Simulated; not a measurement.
# O6Cl2Co2Sr4, PBE: a self-consistent calculation at fixed positions

Program: an electronic-structure code (development build), plane waves with its own PAW datasets. The cell is strained, with displaced atoms. It was generated, and needn't be a real material.

## Input

Lengths are in Å, energies in eV and positions fractional. Keys for the starting density, mixing and convergence are left out.

```yaml
crystal:
  lattice:
    - [3.872367, -0.014107, 0.015158]
    - [-0.014107, 3.863205, 0.015456]
    - [0.0555, 0.056592, 14.01438]
  atoms:
    - { symbol: O, position: [0.283066, 0.755867, 0.219413] }
    - { symbol: O, position: [0.741716, 0.250494, 0.21367] }
    - { symbol: O, position: [0.762383, 0.2688, 0.77418] }
    - { symbol: O, position: [0.263656, 0.746086, 0.779943] }
    - { symbol: Cl, position: [0.238153, 0.25888, 0.426624] }
    - { symbol: Cl, position: [0.748433, 0.764669, 0.556433] }
    - { symbol: Co, position: [0.265871, 0.241032, 0.20056] }
    - { symbol: Co, position: [0.75586, 0.781009, 0.792189] }
    - { symbol: Sr, position: [0.731464, 0.761431, 0.09058] }
    - { symbol: Sr, position: [0.24212, 0.238138, 0.904714] }
    - { symbol: O, position: [0.246155, 0.274342, 0.080099] }
    - { symbol: O, position: [0.750862, 0.715474, 0.922025] }
    - { symbol: Sr, position: [0.736928, 0.755235, 0.345865] }
    - { symbol: Sr, position: [0.26437, 0.236168, 0.650469] }
kpoints:
  mp_grid: { grid: [5, 5, 2], shift: [0.0, 0.0, 0.5] }
magnetization:
  spin_polarized: false
scf:
  occupations: { method: fermi_dirac, width: 0.0405 }
  lower_state_search: "off"
hamiltonian:
  pseudopotentials: { kind: paw }
  xc: pbe
basis:
  ecutwfc: 420
```

## Result

- Free energy: -30006.0875 eV per cell, -2143.2920 eV per atom (its zero depends on the PAW datasets)
- Energy extrapolated to zero smearing: -30006.0752 eV per cell
- Valence electrons: 124
- k-points at the start of the run: 25
- Spin: not polarised

Electrons near each atom are the smooth valence density's integral over a sphere (radii in Å: O 0.95, Cl 1.28, Co 1.39, Sr 1.40). The spheres may overlap, only waves up to 11 Å⁻¹ are summed, and the values aren't ionic charges.

| Atom | Electrons |
|---|---|
| O 1 | 5.67 |
| O 2 | 5.68 |
| O 3 | 5.67 |
| O 4 | 5.66 |
| Cl 5 | 6.29 |
| Cl 6 | 6.28 |
| Co 7 | 17.92 |
| Co 8 | 17.50 |
| Sr 9 | 8.17 |
| Sr 10 | 8.12 |
| O 11 | 5.73 |
| O 12 | 5.65 |
| Sr 13 | 8.08 |
| Sr 14 | 8.06 |

Long-wave Fourier components of the smooth valence density, as its integral over the cell times exp(-iG·r), in electrons:

| h k l | d, Å | Re | Im |
|---|---|---|---|
| 0 0 1 | 14.014 | 17.0 | -0.32 |
| 0 0 2 | 7.007 | -32.3 | -1.18 |
| 0 0 3 | 4.671 | -26.0 | -2.49 |
| 1 0 0 | 3.872 | -3.23 | 0.20 |
| 0 1 0 | 3.863 | 2.77 | -0.21 |
| 1 0 1 | 3.740 | -19.0 | 2.76 |
| 0 1 1 | 3.732 | -18.9 | 0.69 |
| 1 0 -1 | 3.725 | 18.1 | -3.84 |
| 0 1 -1 | 3.716 | 17.6 | -1.97 |
| 0 0 4 | 3.503 | 4.46 | 1.27 |
| 1 0 2 | 3.401 | -13.7 | 2.57 |
| 0 1 2 | 3.395 | -20.1 | -0.10 |
| 1 0 -2 | 3.378 | 18.1 | -2.49 |
| 0 1 -2 | 3.372 | 14.0 | 0.59 |

This state isn't known to be the ground state.
